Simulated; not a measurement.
# SbO5, r2SCAN: a self-consistent calculation at fixed positions

Program: an electronic-structure code (development build), plane waves with its own PAW datasets. The system is an isolated atom, molecule or cluster in a periodic box.

## Input

Lengths are in Å, energies in eV and positions fractional. Keys for the starting density, mixing and convergence are left out.

```yaml
crystal:
  lattice:
    - [13.852061, 0.0, 0.0]
    - [0.0, 13.852061, 0.0]
    - [0.0, 0.0, 13.852061]
  atoms:
    - { symbol: Sb, position: [0.5, 0.5, 0.5] }
    - { symbol: O, position: [0.626521367, 0.5, 0.5] }
    - { symbol: O, position: [0.436739316, 0.609570718, 0.5] }
    - { symbol: O, position: [0.436739316, 0.390429282, 0.5] }
    - { symbol: O, position: [0.5, 0.5, 0.626521367] }
    - { symbol: O, position: [0.5, 0.5, 0.373478633] }
kpoints:
  mp_grid: { grid: [1, 1, 1], shift: [0.0, 0.0, 0.0] }
magnetization:
  spin_polarized: true
scf:
  occupations: { method: fermi_dirac }
hamiltonian:
  pseudopotentials: { kind: paw }
  xc: r2scan
basis:
  ecutwfc: 500
```

## Result

- Free energy: -9321.8313 eV per cell, -1553.6385 eV per atom (its zero depends on the PAW datasets)
- Energy extrapolated to zero smearing: -9321.8111 eV per cell
- Valence electrons: 45
- k-points at the start of the run: 1 (the crystal's symmetry wasn't imposed)
- Spin: collinear
- Total spin moment of the cell: about 5.0 μB

Electrons near each atom are the smooth valence density's integral over a sphere (radii in Å: Sb 1.40, O 0.95). The spheres may overlap, only waves up to 11 Å⁻¹ are summed, and the values aren't ionic charges. The spin moments are the program's own, from other spheres that don't overlap.

| Atom | Electrons | Spin moment, μB |
|---|---|---|
| Sb 1 | 15.98 | 0.02 |
| O 2 | 5.56 | 0.78 |
| O 3 | 5.57 | 0.77 |
| O 4 | 5.56 | 0.78 |
| O 5 | 5.54 | 0.91 |
| O 6 | 5.54 | 0.91 |

Long-wave Fourier components of the smooth valence density, as its integral over the cell times exp(-iG·r), in electrons:

| h k l | d, Å | Re | Im |
|---|---|---|---|
| 0 0 1 | 13.852 | -40.5 | 0.00 |
| 0 1 0 | 13.852 | -41.3 | 0.01 |
| 1 0 0 | 13.852 | -41.3 | -0.38 |
| 0 1 1 | 9.795 | 36.9 | -0.01 |
| 0 1 -1 | 9.795 | 36.9 | -0.01 |
| 1 0 1 | 9.795 | 36.9 | 0.37 |
| 1 0 -1 | 9.795 | 36.9 | 0.37 |
| 1 1 0 | 9.795 | 37.9 | -0.70 |
| 1 -1 0 | 9.795 | 37.9 | -0.68 |
| 1 1 1 | 7.997 | -33.6 | 0.69 |
| 1 1 -1 | 7.997 | -33.6 | 0.69 |
| 1 -1 1 | 7.997 | -33.6 | 0.67 |
| 1 -1 -1 | 7.997 | -33.6 | 0.67 |
| 0 0 2 | 6.926 | 29.8 | 0.00 |

This state isn't known to be the ground state.
